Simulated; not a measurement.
# C4Mo8, RPBE: a self-consistent calculation at fixed positions

Program: an electronic-structure code (development build), plane waves with its own PAW datasets. The cell is strained, with displaced atoms. It was generated, and needn't be a real material.

## Input

Lengths are in Å, energies in eV and positions fractional. Keys for the starting density, mixing and convergence are left out.

```yaml
crystal:
  lattice:
    - [4.717618, 0.059694, -0.173494]
    - [0.075956, 6.175863, 0.12251]
    - [-0.190898, 0.105938, 5.353363]
  atoms:
    - { symbol: C, position: [0.995186, 0.37382, 0.250407] }
    - { symbol: C, position: [0.500216, 0.117578, 0.75034] }
    - { symbol: C, position: [0.995748, 0.635423, 0.754042] }
    - { symbol: C, position: [0.504692, 0.874698, 0.255877] }
    - { symbol: Mo, position: [0.239511, 0.131528, 0.080004] }
    - { symbol: Mo, position: [0.25438, 0.377844, 0.577334] }
    - { symbol: Mo, position: [0.745335, 0.374992, 0.915794] }
    - { symbol: Mo, position: [0.756555, 0.124586, 0.413263] }
    - { symbol: Mo, position: [0.748099, 0.874965, 0.924554] }
    - { symbol: Mo, position: [0.740587, 0.619086, 0.419762] }
    - { symbol: Mo, position: [0.262853, 0.622045, 0.079005] }
    - { symbol: Mo, position: [0.251242, 0.875501, 0.582205] }
kpoints:
  mp_grid: { grid: [4, 3, 4], shift: [0.0, 0.0, 0.0] }
magnetization:
  spin_polarized: false
scf:
  occupations: { method: tetrahedron }
  lower_state_search: "off"
hamiltonian:
  pseudopotentials: { kind: paw }
  xc: rpbe
basis:
  ecutwfc: 420
```

## Result

- Free energy: -40713.7173 eV per cell, -3392.8098 eV per atom (its zero depends on the PAW datasets)
- Valence electrons: 128
- k-points at the start of the run: 26
- Spin: not polarised

Electrons near each atom are the smooth valence density's integral over a sphere (radii in Å: C 1.06, Mo 1.40). The spheres may overlap, only waves up to 11 Å⁻¹ are summed, and the values aren't ionic charges.

| Atom | Electrons |
|---|---|
| C 1 | 4.16 |
| C 2 | 4.13 |
| C 3 | 4.11 |
| C 4 | 4.14 |
| Mo 5 | 12.82 |
| Mo 6 | 12.91 |
| Mo 7 | 12.88 |
| Mo 8 | 12.82 |
| Mo 9 | 12.92 |
| Mo 10 | 12.98 |
| Mo 11 | 12.87 |
| Mo 12 | 12.84 |

Long-wave Fourier components of the smooth valence density, as its integral over the cell times exp(-iG·r), in electrons:

| h k l | d, Å | Re | Im |
|---|---|---|---|
| 0 1 0 | 6.170 | -0.64 | -0.42 |
| 0 0 1 | 5.339 | 0.23 | -0.43 |
| 1 0 0 | 4.707 | -1.20 | 0.32 |
| 0 1 1 | 4.122 | -0.53 | -0.04 |
| 0 1 -1 | 3.958 | 0.97 | -0.15 |
| 1 1 0 | 3.792 | -6.07 | -1.18 |
| 1 -1 0 | 3.695 | -5.72 | 1.60 |
| 1 0 -1 | 3.666 | -0.36 | 0.47 |
| 1 0 1 | 3.409 | 0.63 | 0.03 |
| 1 -1 -1 | 3.162 | -7.69 | 1.65 |
| 1 1 -1 | 3.142 | 6.73 | 0.71 |
| 0 2 0 | 3.085 | 0.49 | 0.08 |
| 1 1 1 | 3.044 | -7.00 | 0.19 |
| 1 -1 1 | 2.928 | 8.33 | -0.12 |

This state isn't known to be the ground state.
